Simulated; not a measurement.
# WSe2Na, PBE: a self-consistent calculation at fixed positions

Program: an electronic-structure code (development build), plane waves with its own PAW datasets. The cell is a known structure type with other elements put in, then strained and with its atoms displaced. It was generated, and needn't be a real material.

## Input

Lengths are in Å, energies in eV and positions fractional. Keys for the starting density, mixing and convergence are left out.

```yaml
crystal:
  lattice:
    - [1.804236, 3.070534, -0.041417]
    - [-1.778239, 3.055525, -0.029861]
    - [-0.032863, -2.128191, 7.449376]
  atoms:
    - { symbol: W, position: [0.962607, 0.990696, 0.012311] }
    - { symbol: Se, position: [0.685737, 0.566434, 0.825138] }
    - { symbol: Na, position: [0.801114, 0.87231, 0.504474] }
    - { symbol: Se, position: [0.417825, 0.423109, 0.184221] }
kpoints:
  mp_grid: { grid: [6, 6, 3], shift: [0.5, 0.5, 0.5] }
magnetization:
  spin_polarized: false
scf:
  occupations: { method: fermi_dirac, width: 0.035 }
  lower_state_search: "off"
hamiltonian:
  pseudopotentials: { kind: paw }
  xc: pbe
basis:
  ecutwfc: 420
```

## Result

- Free energy: -22808.8074 eV per cell, -5702.2019 eV per atom (its zero depends on the PAW datasets)
- Energy extrapolated to zero smearing: -22808.7980 eV per cell
- Valence electrons: 55
- k-points at the start of the run: 54
- Spin: not polarised

Electrons near each atom are the smooth valence density's integral over a sphere (radii in Å: W 1.40, Se 1.40, Na 1.40). The spheres may overlap, only waves up to 11 Å⁻¹ are summed, and the values aren't ionic charges.

| Atom | Electrons |
|---|---|
| W 1 | 13.00 |
| Se 2 | 15.51 |
| Na 3 | 8.25 |
| Se 4 | 15.58 |

Long-wave Fourier components of the smooth valence density, as its integral over the cell times exp(-iG·r), in electrons:

| h k l | d, Å | Re | Im |
|---|---|---|---|
| 0 0 1 | 7.424 | 16.8 | -1.10 |
| 0 0 2 | 3.712 | 0.48 | -0.88 |
| 1 0 0 | 3.067 | -4.53 | 12.9 |
| 0 1 0 | 3.049 | -7.71 | 4.60 |
| 1 1 -1 | 3.043 | -5.73 | 1.27 |
| 1 0 -1 | 3.003 | 13.3 | -6.54 |
| 0 1 -1 | 2.974 | 2.99 | -3.87 |
| 1 1 0 | 2.935 | 9.59 | 6.29 |
| 1 1 -2 | 2.710 | -15.5 | 12.7 |
| 1 0 1 | 2.691 | -14.0 | 1.85 |
| 0 1 1 | 2.689 | -13.8 | -4.60 |
| 1 0 -2 | 2.567 | 25.9 | 3.23 |
| 0 1 -2 | 2.541 | 27.2 | 7.55 |
| 1 1 1 | 2.497 | 26.1 | -10.1 |

This state isn't known to be the ground state.
